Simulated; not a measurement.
# Te2OsSc6, r2SCAN +U: a self-consistent calculation at fixed positions

Program: an electronic-structure code (development build), plane waves with its own PAW datasets. The cell matches entry 4344168 of the Crystallography Open Database, at 0.979 times its volume per atom.

## Input

Lengths are in Å, energies in eV and positions fractional. Keys for the starting density, mixing and convergence are left out.

```yaml
crystal:
  lattice:
    - [7.573549, 0.0, 0.0]
    - [-3.786774, 6.55889, 0.0]
    - [0.0, 0.0, 3.83692]
  atoms:
    - { symbol: Te, position: [0.3333, 0.6667, 0.0] }
    - { symbol: Te, position: [0.6667, 0.3333, 0.0] }
    - { symbol: Os, position: [0.0, 0.0, 0.5] }
    - { symbol: Sc, position: [0.6126, 0.0, 0.5] }
    - { symbol: Sc, position: [0.3874, 0.3874, 0.5] }
    - { symbol: Sc, position: [0.0, 0.6126, 0.5] }
    - { symbol: Sc, position: [0.2386, 0.0, 0.0] }
    - { symbol: Sc, position: [0.7614, 0.7614, 0.0] }
    - { symbol: Sc, position: [0.0, 0.2386, 0.0] }
kpoints:
  mp_grid: { grid: [3, 3, 5], shift: [0.0, 0.0, 0.0] }
magnetization:
  spin_polarized: false
scf:
  occupations: { method: fermi_dirac, width: 0.0469 }
  lower_state_search: "off"
hamiltonian:
  pseudopotentials: { kind: paw }
  xc: r2scan
  hubbard:
    projectors: all-electron-ortho-atomic
    sites: [{ species: Sc, l: d, u_eff: 3.08 }]
basis:
  ecutwfc: 500
```

## Result

- Free energy: -38223.5082 eV per cell, -4247.0565 eV per atom (its zero depends on the PAW datasets)
- Energy extrapolated to zero smearing: -38223.4780 eV per cell
- Valence electrons: 114
- k-points at the start of the run: 12
- Spin: not polarised

Electrons near each atom are the smooth valence density's integral over a sphere (radii in Å: Te 1.40, Os 1.40, Sc 1.40). The spheres may overlap, only waves up to 11 Å⁻¹ are summed, and the values aren't ionic charges.

| Atom | Electrons |
|---|---|
| Te 1 | 14.40 |
| Te 2 | 14.40 |
| Os 3 | 15.17 |
| Sc 4 | 9.46 |
| Sc 5 | 9.46 |
| Sc 6 | 9.46 |
| Sc 7 | 9.67 |
| Sc 8 | 9.67 |
| Sc 9 | 9.67 |

Eigenvalues of the Hubbard occupation matrices (for one spin):

- Sc 4 3d: 0.12 0.14 0.16 0.23 0.29
- Sc 5 3d: 0.12 0.14 0.16 0.23 0.29
- Sc 6 3d: 0.12 0.14 0.16 0.23 0.29
- Sc 7 3d: 0.14 0.17 0.17 0.21 0.22
- Sc 8 3d: 0.14 0.17 0.17 0.21 0.22
- Sc 9 3d: 0.14 0.17 0.17 0.21 0.22

Long-wave Fourier components of the smooth valence density, as its integral over the cell times exp(-iG·r), in electrons:

| h k l | d, Å | Re | Im |
|---|---|---|---|
| 1 0 0 | 6.559 | 6.24 | 0.00 |
| 0 1 0 | 6.559 | 6.24 | 0.00 |
| 1 -1 0 | 6.559 | 6.22 | 0.00 |
| 0 0 1 | 3.837 | 11.2 | 0.00 |
| 1 1 0 | 3.787 | 17.1 | 3.25 |
| 2 -1 0 | 3.787 | 17.1 | -3.25 |
| 1 -2 0 | 3.787 | 17.1 | 3.25 |
| 0 1 1 | 3.312 | -9.04 | 0.00 |
| 0 1 -1 | 3.312 | -9.04 | 0.00 |
| 1 0 1 | 3.312 | -9.04 | 0.00 |
| 1 0 -1 | 3.312 | -9.04 | 0.00 |
| 1 -1 1 | 3.312 | -9.05 | 0.00 |
| 1 -1 -1 | 3.312 | -9.05 | 0.00 |
| 2 0 0 | 3.279 | 1.93 | 0.00 |

This state isn't known to be the ground state.
